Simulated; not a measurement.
# NaIO3, BLYP: a self-consistent calculation at fixed positions

Program: an electronic-structure code (development build), plane waves with its own PAW datasets. The cell is strained, with displaced atoms. It was generated, and needn't be a real material.

## Input

Lengths are in Å, energies in eV and positions fractional. Keys for the starting density, mixing and convergence are left out.

```yaml
crystal:
  lattice:
    - [3.001986, 3.420849, 0.09044]
    - [2.627317, -3.082647, 0.033221]
    - [-0.0871, -0.03638, -4.052316]
  atoms:
    - { symbol: Na, position: [0.022765, 0.972057, 0.981772] }
    - { symbol: I, position: [0.461776, 0.524794, 0.556841] }
    - { symbol: O, position: [0.066603, 0.994169, 0.477902] }
    - { symbol: O, position: [0.53901, 0.035815, 0.968571] }
    - { symbol: O, position: [0.010659, 0.472967, 0.976221] }
kpoints:
  mp_grid: { grid: [4, 5, 5], shift: [0.0, 0.0, 0.0] }
magnetization:
  spin_polarized: false
scf:
  occupations: { method: fermi_dirac }
  lower_state_search: "off"
hamiltonian:
  pseudopotentials: { kind: paw }
  xc: blyp
basis:
  ecutwfc: 420
```

## Result

- Free energy: -10717.8028 eV per cell, -2143.5606 eV per atom (its zero depends on the PAW datasets)
- Energy extrapolated to zero smearing: -10717.7092 eV per cell
- Valence electrons: 44
- k-points at the start of the run: 51
- Spin: not polarised

Electrons near each atom are the smooth valence density's integral over a sphere (radii in Å: Na 1.40, I 1.40, O 0.95). The spheres may overlap, only waves up to 11 Å⁻¹ are summed, and the values aren't ionic charges.

| Atom | Electrons |
|---|---|
| Na 1 | 9.27 |
| I 2 | 14.55 |
| O 3 | 5.36 |
| O 4 | 5.32 |
| O 5 | 5.34 |

Long-wave Fourier components of the smooth valence density, as its integral over the cell times exp(-iG·r), in electrons:

| h k l | d, Å | Re | Im |
|---|---|---|---|
| 1 0 0 | 4.500 | 0.20 | -5.39 |
| 0 0 1 | 4.049 | 1.06 | 6.16 |
| 0 1 0 | 4.007 | 0.47 | 1.36 |
| 1 -1 0 | 3.234 | 11.4 | 1.03 |
| 1 0 -1 | 3.077 | 11.5 | 7.28 |
| 1 0 1 | 2.947 | 12.2 | 0.44 |
| 0 1 -1 | 2.879 | 11.4 | 0.92 |
| 0 1 1 | 2.818 | 10.6 | -4.93 |
| 1 1 0 | 2.798 | 11.9 | 0.88 |
| 1 -1 -1 | 2.545 | -11.1 | -3.99 |
| 1 -1 1 | 2.510 | -13.5 | -0.73 |
| 1 1 -1 | 2.349 | -10.7 | 0.33 |
| 1 1 1 | 2.258 | -11.5 | 3.80 |
| 2 0 0 | 2.250 | 20.8 | -2.75 |

This state isn't known to be the ground state.
